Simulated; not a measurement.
# LuF6Rb2K, HSE06: a self-consistent calculation at fixed positions

Program: an electronic-structure code (development build), plane waves with its own PAW datasets. The cell is a known structure type with other elements put in, at an estimated volume. It was generated, and needn't be a real material.

## Input

Lengths are in Å, energies in eV and positions fractional. Keys for the starting density, mixing and convergence are left out.

```yaml
crystal:
  lattice:
    - [0.0, 6.436419, 0.0]
    - [6.436419, 0.0, 0.0]
    - [3.218209, 3.218209, -4.557866]
  atoms:
    - { symbol: Lu, position: [0.0, 0.0, 0.0] }
    - { symbol: F, position: [0.221, 0.221, 0.558] }
    - { symbol: F, position: [0.779, 0.779, 0.442] }
    - { symbol: F, position: [0.243, 0.196, 0.0] }
    - { symbol: F, position: [0.196, 0.757, 0.0] }
    - { symbol: F, position: [0.757, 0.804, 0.0] }
    - { symbol: F, position: [0.804, 0.243, 0.0] }
    - { symbol: Rb, position: [0.25, 0.75, 0.5] }
    - { symbol: Rb, position: [0.75, 0.25, 0.5] }
    - { symbol: K, position: [0.5, 0.5, 0.0] }
kpoints:
  mp_grid: { grid: [2, 2, 3], shift: [0, 0, 0] }
magnetization:
  spin_polarized: false
scf:
  occupations: { method: fermi_dirac }
hamiltonian:
  pseudopotentials: { kind: paw }
  xc: hse06
basis:
  ecutwfc: 420
```

## Result

The hybrid ran on the mesh above. Its free energy and density were then corrected to a 4×4×4 mesh, by adding the change that a PBE run showed between the two meshes.

- Free energy: -27675.3536 eV per cell, -2767.5354 eV per atom (its zero depends on the PAW datasets)
- Valence electrons: 94
- k-points at the start of the run: 8
- Spin: not polarised

Electrons near each atom are the smooth valence density's integral over a sphere (radii in Å: Lu 1.40, F 0.96, Rb 1.40, K 1.40). The spheres may overlap, only waves up to 11 Å⁻¹ are summed, and the values aren't ionic charges.

| Atom | Electrons |
|---|---|
| Lu 1 | 23.81 |
| F 2 | 6.79 |
| F 3 | 6.79 |
| F 4 | 6.79 |
| F 5 | 6.79 |
| F 6 | 6.79 |
| F 7 | 6.79 |
| Rb 8 | 7.44 |
| Rb 9 | 7.44 |
| K 10 | 7.89 |

Long-wave Fourier components of the smooth valence density, as the integral over the cell of the density times exp(-iG·r), in electrons:

| h k l | d, Å | Re | Im |
|---|---|---|---|
| 0 1 1 | 5.258 | 21.7 | 0.00 |
| 1 0 1 | 5.258 | 21.7 | 0.00 |
| 0 1 0 | 5.258 | 21.7 | 0.00 |
| 1 0 0 | 5.258 | 21.7 | 0.00 |
| 0 0 1 | 4.558 | 28.9 | 0.00 |
| 1 1 1 | 4.551 | 28.4 | 0.00 |
| 1 -1 0 | 4.551 | 28.4 | 0.00 |
| 1 1 2 | 3.221 | 22.0 | 0.00 |
| 1 1 0 | 3.221 | 22.0 | 0.00 |
| 1 -1 1 | 3.221 | 22.0 | 0.00 |
| 1 -1 -1 | 3.221 | 22.0 | 0.00 |
| 0 2 1 | 3.218 | 23.5 | 0.00 |
| 2 0 1 | 3.218 | 23.5 | 0.00 |
| 0 1 2 | 2.748 | 10.2 | 0.00 |

This state isn't known to be the ground state.
